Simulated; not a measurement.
# B4P2Zn10, r2SCAN: a self-consistent calculation at fixed positions

Program: an electronic-structure code (development build), plane waves with its own PAW datasets. The cell is a known structure type with other elements put in, then strained and with its atoms displaced. It was generated, and needn't be a real material.

## Input

Lengths are in Å, energies in eV and positions fractional. Keys for the starting density, mixing and convergence are left out.

```yaml
crystal:
  lattice:
    - [0.035613, 5.699936, 0.075865]
    - [5.784174, 0.035613, -0.016605]
    - [2.925541, 2.796282, -5.36184]
  atoms:
    - { symbol: B, position: [0.82371, 0.353666, 0.996684] }
    - { symbol: B, position: [0.336912, 0.112833, 0.992441] }
    - { symbol: B, position: [0.089078, 0.646389, 0.980727] }
    - { symbol: B, position: [0.603, 0.856552, 0.040307] }
    - { symbol: P, position: [0.243456, 0.229898, 0.515052] }
    - { symbol: P, position: [0.747175, 0.758786, 0.526445] }
    - { symbol: Zn, position: [0.002411, 0.98754, 0.985987] }
    - { symbol: Zn, position: [0.494261, 0.467644, 0.003181] }
    - { symbol: Zn, position: [0.759382, 0.291293, 0.755857] }
    - { symbol: Zn, position: [0.258386, 0.466773, 0.725614] }
    - { symbol: Zn, position: [0.450449, 0.964791, 0.740002] }
    - { symbol: Zn, position: [0.972617, 0.842316, 0.69759] }
    - { symbol: Zn, position: [0.627764, 0.516404, 0.323275] }
    - { symbol: Zn, position: [0.203767, 0.697912, 0.248531] }
    - { symbol: Zn, position: [0.999155, 0.198302, 0.270968] }
    - { symbol: Zn, position: [0.519169, 0.986311, 0.320767] }
kpoints:
  mp_grid: { grid: [4, 4, 4], shift: [0.5, 0.5, 0.0] }
magnetization:
  spin_polarized: false
scf:
  occupations: { method: fermi_dirac }
  lower_state_search: "off"
hamiltonian:
  pseudopotentials: { kind: paw }
  xc: r2scan
basis:
  ecutwfc: 500
```

## Result

- Free energy: -35389.1844 eV per cell, -2211.8240 eV per atom (its zero depends on the PAW datasets)
- Energy extrapolated to zero smearing: -35389.1027 eV per cell
- Valence electrons: 142
- k-points at the start of the run: 32
- Spin: not polarised

Electrons near each atom are the smooth valence density's integral over a sphere (radii in Å: B 1.15, P 1.39, Zn 1.40). The spheres may overlap, only waves up to 11 Å⁻¹ are summed, and the values aren't ionic charges.

| Atom | Electrons |
|---|---|
| B 1 | 2.99 |
| B 2 | 3.01 |
| B 3 | 2.89 |
| B 4 | 2.94 |
| P 5 | 5.12 |
| P 6 | 5.06 |
| Zn 7 | 12.16 |
| Zn 8 | 11.92 |
| Zn 9 | 11.94 |
| Zn 10 | 11.73 |
| Zn 11 | 11.95 |
| Zn 12 | 11.97 |
| Zn 13 | 11.70 |
| Zn 14 | 11.76 |
| Zn 15 | 11.61 |
| Zn 16 | 11.77 |

Long-wave Fourier components of the smooth valence density, as its integral over the cell times exp(-iG·r), in electrons:

| h k l | d, Å | Re | Im |
|---|---|---|---|
| 0 0 1 | 5.390 | 7.51 | 3.01 |
| 0 1 1 | 5.109 | 1.97 | -0.08 |
| 1 0 0 | 5.094 | -3.73 | -2.85 |
| 0 1 0 | 5.084 | 4.20 | -0.23 |
| 1 0 1 | 4.983 | 3.20 | 1.54 |
| 1 1 1 | 4.085 | 2.56 | -1.63 |
| 1 -1 0 | 4.034 | 2.73 | 1.13 |
| 1 1 0 | 3.279 | 20.3 | 1.30 |
| 1 -1 -1 | 3.266 | 2.57 | -1.09 |
| 1 1 2 | 3.232 | 15.2 | 1.94 |
| 1 -1 1 | 3.195 | 14.6 | -2.43 |
| 1 0 -1 | 3.077 | 3.31 | -5.59 |
| 0 1 2 | 3.061 | 4.84 | 0.25 |
| 0 1 -1 | 3.044 | -4.03 | -5.86 |

This state isn't known to be the ground state.
